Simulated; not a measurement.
# Li2V4O8, PBE +U: a self-consistent calculation at fixed positions

Program: an electronic-structure code (development build), plane waves with its own PAW datasets. The cell is a known structure type with other elements put in, at an estimated volume. It was generated, and needn't be a real material.

## Input

Lengths are in Å, energies in eV and positions fractional. Keys for the starting density, mixing and convergence are left out.

```yaml
crystal:
  lattice:
    - [0.0, 4.16413452, 4.16413452]
    - [4.16413452, 0.0, 4.16413452]
    - [4.16413452, 4.16413452, 0.0]
  atoms:
    - { symbol: Li, position: [0.125, 0.125, 0.125] }
    - { symbol: Li, position: [0.875, 0.875, 0.875] }
    - { symbol: V, position: [0.5, 0.5, 0.5] }
    - { symbol: V, position: [0.0, 0.5, 0.5] }
    - { symbol: V, position: [0.5, 0.5, 0.0] }
    - { symbol: V, position: [0.5, 0.0, 0.5] }
    - { symbol: O, position: [0.2628, 0.2628, 0.2628] }
    - { symbol: O, position: [0.2884, 0.7372, 0.7372] }
    - { symbol: O, position: [0.2628, 0.2628, 0.7116] }
    - { symbol: O, position: [0.7372, 0.2884, 0.7372] }
    - { symbol: O, position: [0.7116, 0.2628, 0.2628] }
    - { symbol: O, position: [0.7372, 0.7372, 0.7372] }
    - { symbol: O, position: [0.2628, 0.7116, 0.2628] }
    - { symbol: O, position: [0.7372, 0.7372, 0.2884] }
kpoints:
  mp_grid: { grid: [4, 4, 4], shift: [0.0, 0.0, 0.0] }
magnetization:
  spin_polarized: true
scf:
  occupations: { method: cold, width: 0.0231 }
hamiltonian:
  pseudopotentials: { kind: paw }
  xc: pbe
  hubbard:
    projectors: all-electron-ortho-atomic
    sites: [{ species: V, l: d, u_eff: 2.13 }]
basis:
  ecutwfc: 420
```

## Result

- Free energy: -16603.9726 eV per cell, -1185.9980 eV per atom (its zero depends on the PAW datasets)
- Energy extrapolated to zero smearing: -16603.9726 eV per cell
- Valence electrons: 106
- k-points at the start of the run: 36 (the crystal's symmetry wasn't imposed)
- Spin: collinear
- Total spin moment of the cell: about 6.0 μB

Electrons near each atom are the smooth valence density's integral over a sphere (radii in Å: Li 1.40, V 1.40, O 0.95). The spheres may overlap, only waves up to 11 Å⁻¹ are summed, and the values aren't ionic charges. The spin moments are the program's own, from other spheres that don't overlap.

| Atom | Electrons | Spin moment, μB |
|---|---|---|
| Li 1 | 3.44 | 0.01 |
| Li 2 | 3.44 | 0.01 |
| V 3 | 13.02 | 1.16 |
| V 4 | 13.04 | 1.21 |
| V 5 | 13.04 | 1.21 |
| V 6 | 13.04 | 1.21 |
| O 7 | 5.76 | -0.02 |
| O 8 | 5.76 | -0.02 |
| O 9 | 5.76 | -0.02 |
| O 10 | 5.76 | -0.02 |
| O 11 | 5.76 | -0.02 |
| O 12 | 5.76 | -0.02 |
| O 13 | 5.76 | -0.02 |
| O 14 | 5.76 | -0.02 |

Long-wave Fourier components of the smooth valence density, as its integral over the cell times exp(-iG·r), in electrons:

| h k l | d, Å | Re | Im |
|---|---|---|---|
| 0 0 1 | 4.808 | -22.8 | 0.00 |
| 0 1 0 | 4.808 | -22.8 | 0.00 |
| 1 0 0 | 4.808 | -22.8 | 0.00 |
| 1 1 1 | 4.808 | 22.8 | 0.00 |
| 0 1 1 | 4.164 | -0.03 | 0.00 |
| 1 0 1 | 4.164 | -0.03 | 0.00 |
| 1 1 0 | 4.164 | -0.03 | 0.00 |
| 0 1 -1 | 2.945 | 4.78 | 0.00 |
| 1 0 -1 | 2.945 | 4.78 | 0.00 |
| 1 1 2 | 2.945 | -4.80 | 0.00 |
| 1 2 1 | 2.945 | -4.80 | 0.00 |
| 1 -1 0 | 2.945 | 4.78 | 0.00 |
| 2 1 1 | 2.945 | -4.80 | 0.00 |
| 0 1 2 | 2.511 | -15.3 | 0.00 |

This state isn't known to be the ground state.
